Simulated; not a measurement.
# Cl12Hf2Co2, PBE +U: a self-consistent calculation at fixed positions

Program: an electronic-structure code (development build), plane waves with its own PAW datasets. The cell is a known structure type with other elements put in, then strained and with its atoms displaced. It was generated, and needn't be a real material.

## Input

Lengths are in Å, energies in eV and positions fractional. Keys for the starting density, mixing and convergence are left out.

```yaml
crystal:
  lattice:
    - [2.907054, 5.42793, 0.094195]
    - [-3.347781, 5.682384, 0.118118]
    - [-0.044914, 0.230134, 12.039968]
  symmetry: { detect: false, time_reversal: true }
  atoms:
    - { symbol: Cl, position: [0.339095, 0.969461, 0.626797] }
    - { symbol: Cl, position: [0.705364, 0.337633, 0.632158] }
    - { symbol: Cl, position: [0.997094, 0.679078, 0.629439] }
    - { symbol: Cl, position: [0.673814, 0.985499, 0.86832] }
    - { symbol: Cl, position: [0.991996, 0.327065, 0.87172] }
    - { symbol: Cl, position: [0.340114, 0.695121, 0.87486] }
    - { symbol: Cl, position: [0.670563, 0.027582, 0.368141] }
    - { symbol: Cl, position: [0.306901, 0.661852, 0.367294] }
    - { symbol: Cl, position: [0.034854, 0.306445, 0.365161] }
    - { symbol: Cl, position: [0.30281, 0.047049, 0.132852] }
    - { symbol: Cl, position: [0.026544, 0.666074, 0.129684] }
    - { symbol: Cl, position: [0.656018, 0.313449, 0.127531] }
    - { symbol: Hf, position: [0.659784, 0.662454, 0.750324] }
    - { symbol: Hf, position: [0.318343, 0.325849, 0.251062] }
    - { symbol: Co, position: [0.999808, 0.995876, 0.756932], spin: 3.0 }
    - { symbol: Co, position: [0.986238, 0.003904, 0.250034], spin: 3.0 }
kpoints:
  mp_grid: { grid: [4, 3, 2], shift: [0.5, 0.5, 0.0] }
magnetization:
  spin_polarized: true
scf:
  occupations: { method: fermi_dirac }
  lower_state_search: standard
hamiltonian:
  pseudopotentials: { kind: paw }
  xc: pbe
  hubbard:
    projectors: all-electron-ortho-atomic
    sites: [{ species: Co, l: d, u_eff: 1.3 }]
basis:
  ecutwfc: 420
```

## Result

- Free energy: -54669.3022 eV per cell, -3416.8314 eV per atom (its zero depends on the PAW datasets)
- Energy extrapolated to zero smearing: -54669.3017 eV per cell
- Valence electrons: 170
- k-points at the start of the run: 12
- Spin: collinear
- Total spin moment of the cell: about 0.0 μB

Electrons near each atom are the smooth valence density's integral over a sphere (radii in Å: Cl 1.28, Hf 1.40, Co 1.39). The spheres may overlap, only waves up to 11 Å⁻¹ are summed, and the values aren't ionic charges. The spin moments are the program's own, from other spheres that don't overlap.

| Atom | Electrons | Spin moment, μB |
|---|---|---|
| Cl 1 | 6.24 | 0.05 |
| Cl 2 | 6.22 | 0.05 |
| Cl 3 | 6.20 | 0.05 |
| Cl 4 | 6.21 | 0.06 |
| Cl 5 | 6.21 | 0.05 |
| Cl 6 | 6.28 | 0.04 |
| Cl 7 | 6.28 | -0.05 |
| Cl 8 | 6.21 | -0.06 |
| Cl 9 | 6.34 | -0.03 |
| Cl 10 | 6.26 | -0.04 |
| Cl 11 | 6.23 | -0.05 |
| Cl 12 | 6.25 | -0.06 |
| Hf 13 | 23.85 | 0.00 |
| Hf 14 | 24.05 | 0.00 |
| Co 15 | 15.98 | 2.56 |
| Co 16 | 16.04 | -2.52 |

Long-wave Fourier components of the smooth valence density, as its integral over the cell times exp(-iG·r), in electrons:

| h k l | d, Å | Re | Im |
|---|---|---|---|
| 0 0 1 | 12.033 | 1.00 | -0.49 |
| 0 0 2 | 6.017 | -81.1 | 1.63 |
| 0 1 0 | 5.633 | 10.5 | -2.05 |
| 1 1 0 | 5.539 | 8.46 | -0.88 |
| 1 0 0 | 5.260 | 11.3 | -1.98 |
| 0 1 1 | 5.149 | -41.9 | -2.00 |
| 1 1 1 | 5.105 | 42.1 | 3.94 |
| 0 1 -1 | 5.055 | 43.3 | 0.56 |
| 1 1 -1 | 4.961 | -41.4 | -4.01 |
| 1 0 1 | 4.843 | -40.0 | -2.62 |
| 1 0 -1 | 4.796 | 39.7 | 2.90 |
| 0 1 2 | 4.162 | -8.23 | 3.42 |
| 1 1 2 | 4.154 | -6.44 | 1.69 |
| 0 1 -2 | 4.064 | -8.51 | -0.84 |

This state isn't known to be the ground state.
